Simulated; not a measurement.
# Nb5Pt4P4, a composed functional: a self-consistent calculation at fixed positions

Program: an electronic-structure code (development build), plane waves with its own PAW datasets. The cell is a known structure type with other elements put in, then strained and with its atoms displaced. It was generated, and needn't be a real material.

## Input

Lengths are in Å, energies in eV and positions fractional. Keys for the starting density, mixing and convergence are left out.

```yaml
crystal:
  lattice:
    - [0.039174, 0.127691, 3.660354]
    - [5.062066, -5.102629, 1.704772]
    - [5.088684, 5.168421, -1.593774]
  atoms:
    - { symbol: Nb, position: [0.049153, 0.969806, 0.990463] }
    - { symbol: Nb, position: [0.324678, 0.93118, 0.666086] }
    - { symbol: Nb, position: [0.382987, 0.323621, 0.973062] }
    - { symbol: Nb, position: [0.682844, 0.034564, 0.275129] }
    - { symbol: Nb, position: [0.742774, 0.692271, 0.070966] }
    - { symbol: Pt, position: [0.130185, 0.294018, 0.545193] }
    - { symbol: Pt, position: [0.495743, 0.450448, 0.330998] }
    - { symbol: Pt, position: [0.898649, 0.703095, 0.515081] }
    - { symbol: Pt, position: [0.607372, 0.480442, 0.699479] }
    - { symbol: P, position: [0.25333, 0.881855, 0.312162] }
    - { symbol: P, position: [0.052789, 0.702634, 0.818823] }
    - { symbol: P, position: [0.792415, 0.170387, 0.731492] }
    - { symbol: P, position: [0.044544, 0.296563, 0.167875] }
kpoints:
  mp_grid: { grid: [5, 3, 3], shift: [0.0, 0.0, 0.0] }
magnetization:
  spin_polarized: false
scf:
  occupations: { method: fermi_dirac, width: 0.0356 }
  lower_state_search: "off"
hamiltonian:
  pseudopotentials: { kind: paw }
  xc: { exchange: { pbe: 0.48, rpw86: 0.52 }, correlation: lda }
basis:
  ecutwfc: 420
```

## Result

- Free energy: -76821.2197 eV per cell, -5909.3246 eV per atom (its zero depends on the PAW datasets)
- Energy extrapolated to zero smearing: -76821.2014 eV per cell
- Valence electrons: 157
- k-points at the start of the run: 23
- Spin: not polarised

Electrons near each atom are the smooth valence density's integral over a sphere (radii in Å: Nb 1.40, Pt 1.40, P 1.39). The spheres may overlap, only waves up to 11 Å⁻¹ are summed, and the values aren't ionic charges.

| Atom | Electrons |
|---|---|
| Nb 1 | 11.98 |
| Nb 2 | 11.61 |
| Nb 3 | 11.77 |
| Nb 4 | 12.10 |
| Nb 5 | 11.49 |
| Pt 6 | 17.44 |
| Pt 7 | 17.31 |
| Pt 8 | 17.39 |
| Pt 9 | 17.54 |
| P 10 | 5.69 |
| P 11 | 5.60 |
| P 12 | 5.52 |
| P 13 | 5.56 |

Long-wave Fourier components of the smooth valence density, as its integral over the cell times exp(-iG·r), in electrons:

| h k l | d, Å | Re | Im |
|---|---|---|---|
| 0 0 1 | 7.299 | -17.8 | 4.05 |
| 0 1 0 | 7.214 | -14.6 | -2.99 |
| 0 1 -1 | 5.190 | 14.5 | 5.85 |
| 0 1 1 | 5.074 | 13.1 | -3.20 |
| 0 0 2 | 3.650 | 8.40 | -12.3 |
| 0 2 0 | 3.607 | 5.47 | 17.5 |
| 1 0 0 | 3.523 | -3.88 | 4.54 |
| 1 1 0 | 3.460 | 0.60 | 1.98 |
| 1 0 -1 | 3.414 | -10.6 | -4.39 |
| 1 1 -1 | 3.373 | -6.83 | 2.76 |
| 0 1 -2 | 3.286 | -4.18 | 5.65 |
| 0 2 -1 | 3.263 | 6.60 | 0.90 |
| 0 1 2 | 3.227 | 3.99 | 3.43 |
| 0 2 1 | 3.205 | 0.28 | -5.36 |

This state isn't known to be the ground state.
